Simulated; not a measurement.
# In2LiRu, PBEsol: a self-consistent calculation at fixed positions

Program: an electronic-structure code (development build), plane waves with its own PAW datasets. The cell is strained, with displaced atoms. It was generated, and needn't be a real material.

## Input

Lengths are in Å, energies in eV and positions fractional. Keys for the starting density, mixing and convergence are left out.

```yaml
crystal:
  lattice:
    - [0.047855, 3.1938, 3.221061]
    - [3.298712, -0.005554, 3.274471]
    - [3.257869, 3.206366, 0.03529]
  atoms:
    - { symbol: In, position: [0.217299, 0.231098, 0.290729] }
    - { symbol: In, position: [0.719014, 0.790041, 0.719591] }
    - { symbol: Li, position: [0.959143, 0.042431, 0.014982] }
    - { symbol: Ru, position: [0.437527, 0.534393, 0.504851] }
kpoints:
  mp_grid: { grid: [5, 5, 5], shift: [0.0, 0.5, 0.5] }
magnetization:
  spin_polarized: false
scf:
  occupations: { method: fermi_dirac, width: 0.0723 }
  lower_state_search: "off"
hamiltonian:
  pseudopotentials: { kind: paw }
  xc: pbesol
basis:
  ecutwfc: 420
```

## Result

- Free energy: -17070.6832 eV per cell, -4267.6708 eV per atom (its zero depends on the PAW datasets)
- Energy extrapolated to zero smearing: -17070.6643 eV per cell
- Valence electrons: 45
- k-points at the start of the run: 63
- Spin: not polarised

Electrons near each atom are the smooth valence density's integral over a sphere (radii in Å: In 1.40, Li 1.40, Ru 1.40). The spheres may overlap, only waves up to 11 Å⁻¹ are summed, and the values aren't ionic charges.

| Atom | Electrons |
|---|---|
| In 1 | 11.64 |
| In 2 | 11.64 |
| Li 3 | 2.94 |
| Ru 4 | 15.18 |

Long-wave Fourier components of the smooth valence density, as its integral over the cell times exp(-iG·r), in electrons:

| h k l | d, Å | Re | Im |
|---|---|---|---|
| 0 1 0 | 3.766 | -5.96 | 1.72 |
| 1 1 1 | 3.757 | -8.74 | -1.86 |
| 0 0 1 | 3.704 | -13.3 | 0.27 |
| 1 0 0 | 3.685 | -8.42 | -3.84 |
| 0 1 1 | 3.253 | -4.15 | -1.66 |
| 1 1 0 | 3.229 | -3.51 | -0.31 |
| 1 0 1 | 3.203 | -3.86 | 1.37 |
| 1 2 1 | 2.324 | 20.0 | -0.69 |
| 1 1 2 | 2.285 | 19.5 | 1.25 |
| 0 1 -1 | 2.280 | 18.8 | -1.92 |
| 1 -1 0 | 2.280 | 17.8 | 7.71 |
| 2 1 1 | 2.268 | 18.2 | 7.12 |
| 1 0 -1 | 2.261 | 18.4 | 5.90 |
| 1 2 2 | 1.973 | -4.94 | -0.07 |

This state isn't known to be the ground state.
